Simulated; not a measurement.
# Fe2Si4Er4, PBE: a self-consistent calculation at fixed positions

Program: an electronic-structure code (development build), plane waves with its own PAW datasets. The cell is strained, with displaced atoms. It was generated, and needn't be a real material.

## Input

Lengths are in Å, energies in eV and positions fractional. Keys for the starting density, mixing and convergence are left out.

```yaml
crystal:
  lattice:
    - [-0.088355, 4.12457, 0.035752]
    - [5.281349, -2.173827, 0.0239]
    - [-0.598454, 1.997327, -9.158295]
  atoms:
    - { symbol: Fe, position: [0.283748, 0.905997, 0.359576] }
    - { symbol: Fe, position: [0.73422, 0.072121, 0.625405] }
    - { symbol: Si, position: [0.330065, 0.261986, 0.578814] }
    - { symbol: Si, position: [0.603318, 0.737055, 0.433078] }
    - { symbol: Si, position: [0.483175, 0.848543, 0.891089] }
    - { symbol: Si, position: [0.51021, 0.161213, 0.122939] }
    - { symbol: Er, position: [0.021643, 0.69886, 0.667561] }
    - { symbol: Er, position: [0.990255, 0.309153, 0.333738] }
    - { symbol: Er, position: [0.17868, 0.267221, 0.881006] }
    - { symbol: Er, position: [0.843738, 0.747215, 0.106699] }
kpoints:
  mp_grid: { grid: [5, 4, 2], shift: [0.5, 0.0, 0.0] }
magnetization:
  spin_polarized: true
scf:
  occupations: { method: fermi_dirac }
hamiltonian:
  pseudopotentials: { kind: paw }
  xc: pbe
basis:
  ecutwfc: 420
```

## Result

- Free energy: -59858.5201 eV per cell, -5985.8520 eV per atom (its zero depends on the PAW datasets)
- Energy extrapolated to zero smearing: -59858.2167 eV per cell
- Valence electrons: 136
- k-points at the start of the run: 22
- Spin: collinear
- Total spin moment of the cell: about 5.5 μB

Electrons near each atom are the smooth valence density's integral over a sphere (radii in Å: Fe 1.40, Si 1.40, Er 1.40). The spheres may overlap, only waves up to 11 Å⁻¹ are summed, and the values aren't ionic charges. The spin moments are the program's own, from other spheres that don't overlap.

| Atom | Electrons | Spin moment, μB |
|---|---|---|
| Fe 1 | 15.77 | 1.53 |
| Fe 2 | 15.85 | -1.30 |
| Si 3 | 3.53 | 0.00 |
| Si 4 | 3.61 | -0.01 |
| Si 5 | 3.36 | 0.00 |
| Si 6 | 3.37 | -0.01 |
| Er 7 | 19.98 | -2.61 |
| Er 8 | 19.98 | 2.61 |
| Er 9 | 19.95 | 2.60 |
| Er 10 | 19.95 | 2.58 |

Long-wave Fourier components of the smooth valence density, as its integral over the cell times exp(-iG·r), in electrons:

| h k l | d, Å | Re | Im |
|---|---|---|---|
| 0 0 1 | 9.170 | -10.9 | 0.34 |
| 0 1 0 | 5.221 | 12.2 | 2.04 |
| 0 1 -1 | 4.678 | -12.9 | 0.77 |
| 0 0 2 | 4.585 | -11.9 | 0.00 |
| 0 1 1 | 4.409 | -5.53 | -0.14 |
| 1 -1 1 | 3.814 | 32.8 | -0.42 |
| 1 -1 0 | 3.800 | -2.07 | 2.07 |
| 1 0 0 | 3.730 | 39.0 | -2.74 |
| 1 0 1 | 3.670 | 2.07 | 0.34 |
| 0 1 -2 | 3.569 | -36.5 | 4.39 |
| 0 1 2 | 3.333 | 41.8 | -1.89 |
| 1 -1 2 | 3.297 | -12.2 | -0.86 |
| 1 0 -1 | 3.274 | -5.00 | -0.90 |
| 1 -1 -1 | 3.270 | 34.1 | -6.64 |

This state isn't known to be the ground state. An open f shell has many self-consistent states, and a run often ends in a higher one.
